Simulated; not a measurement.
# Si4Cm4, PBE: a self-consistent calculation at fixed positions

Program: an electronic-structure code (development build), plane waves with its own PAW datasets. The cell matches entry 1536275 of the Crystallography Open Database, at 1.028 times its volume per atom.

## Input

Lengths are in Å, energies in eV and positions fractional. Keys for the starting density, mixing and convergence are left out.

```yaml
crystal:
  lattice:
    - [6.00981502, 0.0, 0.0]
    - [0.0, 8.34752607, 0.0]
    - [0.0, 0.0, 3.9506913]
  atoms:
    - { symbol: Si, position: [0.611, 0.25, 0.028] }
    - { symbol: Si, position: [0.889, 0.75, 0.528] }
    - { symbol: Si, position: [0.111, 0.25, 0.472] }
    - { symbol: Si, position: [0.389, 0.75, 0.972] }
    - { symbol: Cm, position: [0.125, 0.25, 0.18], spin: 7.0 }
    - { symbol: Cm, position: [0.375, 0.75, 0.68], spin: 7.0 }
    - { symbol: Cm, position: [0.625, 0.25, 0.32], spin: 7.0 }
    - { symbol: Cm, position: [0.875, 0.75, 0.82], spin: 7.0 }
kpoints:
  mp_grid: { grid: [3, 2, 5], shift: [0.0, 0.0, 0.5] }
magnetization:
  spin_polarized: true
scf:
  occupations: { method: fermi_dirac }
hamiltonian:
  pseudopotentials: { kind: paw }
  xc: pbe
basis:
  ecutwfc: 420
```

## Result

- Free energy: -67004.1026 eV per cell, -8375.5128 eV per atom (its zero depends on the PAW datasets)
- Energy extrapolated to zero smearing: -67003.8562 eV per cell
- Valence electrons: 88
- k-points at the start of the run: 12
- Spin: collinear
- Total spin moment of the cell: about 10.7 μB

Electrons near each atom are the smooth valence density's integral over a sphere (radii in Å: Si 1.40, Cm 1.40). The spheres may overlap, only waves up to 11 Å⁻¹ are summed, and the values aren't ionic charges. The spin moments are the program's own, from other spheres that don't overlap.

| Atom | Electrons | Spin moment, μB |
|---|---|---|
| Si 1 | 12.94 | 0.03 |
| Si 2 | 12.94 | 0.03 |
| Si 3 | 12.94 | 0.03 |
| Si 4 | 12.94 | 0.03 |
| Cm 5 | 17.56 | 1.14 |
| Cm 6 | 17.56 | 1.14 |
| Cm 7 | 17.56 | 1.14 |
| Cm 8 | 17.56 | 1.14 |

Long-wave Fourier components of the smooth valence density, as its integral over the cell times exp(-iG·r), in electrons:

| h k l | d, Å | Re | Im |
|---|---|---|---|
| 0 2 0 | 4.174 | -61.1 | 0.00 |
| 0 1 1 | 3.571 | -44.1 | 0.00 |
| 0 1 -1 | 3.571 | 44.1 | 0.00 |
| 1 0 1 | 3.301 | 7.06 | 0.00 |
| 1 0 -1 | 3.301 | 7.06 | 0.00 |
| 1 1 1 | 3.070 | -7.77 | 0.00 |
| 1 1 -1 | 3.070 | -7.77 | 0.00 |
| 1 -1 1 | 3.070 | 7.77 | 0.00 |
| 1 -1 -1 | 3.070 | 7.77 | 0.00 |
| 2 0 0 | 3.005 | 0.99 | 0.00 |
| 2 1 0 | 2.827 | -42.0 | 0.00 |
| 2 -1 0 | 2.827 | 42.0 | 0.00 |
| 1 2 1 | 2.589 | -7.07 | 0.00 |
| 1 2 -1 | 2.589 | -7.07 | 0.00 |

This state isn't known to be the ground state. An open f shell has many self-consistent states, and a run often ends in a higher one.
